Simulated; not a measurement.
# Bi2In2Te2S3, PBEsol: a self-consistent calculation at fixed positions

Program: an electronic-structure code (development build), plane waves with its own PAW datasets. The cell is a known structure type with other elements put in, at an estimated volume. It was generated, and needn't be a real material.

## Input

Lengths are in Å, energies in eV and positions fractional. Keys for the starting density, mixing and convergence are left out.

```yaml
crystal:
  lattice:
    - [2.085505, 3.612198, 0.0]
    - [-2.085505, 3.612198, 0.0]
    - [0.0, 0.0, 16.597421]
  atoms:
    - { symbol: Bi, position: [0.0, 0.0, 0.19477] }
    - { symbol: Bi, position: [0.0, 0.0, 0.80523] }
    - { symbol: In, position: [0.33333, 0.33334, 0.60123] }
    - { symbol: In, position: [0.66667, 0.66666, 0.39877] }
    - { symbol: Te, position: [0.33333, 0.33334, 0.9106] }
    - { symbol: Te, position: [0.66667, 0.66666, 0.0894] }
    - { symbol: S, position: [0.33333, 0.33334, 0.29817] }
    - { symbol: S, position: [0.66667, 0.66666, 0.70183] }
    - { symbol: S, position: [0.0, 0.0, 0.5] }
kpoints:
  mp_grid: { grid: [5, 5, 1], shift: [0.0, 0.0, 0.0] }
magnetization:
  spin_polarized: false
scf:
  occupations: { method: fermi_dirac }
  lower_state_search: "off"
hamiltonian:
  pseudopotentials: { kind: paw }
  xc: pbesol
basis:
  ecutwfc: 420
```

## Result

- Free energy: -51995.3923 eV per cell, -5777.2658 eV per atom (its zero depends on the PAW datasets)
- Energy extrapolated to zero smearing: -51995.3596 eV per cell
- Valence electrons: 106
- k-points at the start of the run: 5
- Spin: not polarised

Electrons near each atom are the smooth valence density's integral over a sphere (radii in Å: Bi 1.40, In 1.40, Te 1.40, S 1.32). The spheres may overlap, only waves up to 11 Å⁻¹ are summed, and the values aren't ionic charges.

| Atom | Electrons |
|---|---|
| Bi 1 | 12.72 |
| Bi 2 | 12.72 |
| In 3 | 11.23 |
| In 4 | 11.23 |
| Te 5 | 14.08 |
| Te 6 | 14.08 |
| S 7 | 5.18 |
| S 8 | 5.18 |
| S 9 | 5.12 |

Long-wave Fourier components of the smooth valence density, as its integral over the cell times exp(-iG·r), in electrons:

| h k l | d, Å | Re | Im |
|---|---|---|---|
| 0 0 1 | 16.597 | 6.68 | 0.00 |
| 0 0 2 | 8.299 | -4.51 | 0.00 |
| 0 0 3 | 5.532 | -13.9 | 0.00 |
| 0 0 4 | 4.149 | -19.9 | 0.00 |
| 1 1 0 | 3.612 | -0.84 | 0.00 |
| 0 1 0 | 3.612 | -0.84 | 0.00 |
| 1 0 0 | 3.612 | -0.84 | 0.00 |
| 1 1 1 | 3.530 | -11.4 | 0.00 |
| 1 1 -1 | 3.530 | 14.9 | 0.00 |
| 0 1 1 | 3.530 | 14.9 | 0.00 |
| 0 1 -1 | 3.530 | -11.4 | 0.00 |
| 1 0 1 | 3.530 | 14.9 | 0.00 |
| 1 0 -1 | 3.530 | -11.4 | 0.00 |
| 0 0 5 | 3.320 | 4.94 | 0.00 |

This state isn't known to be the ground state.
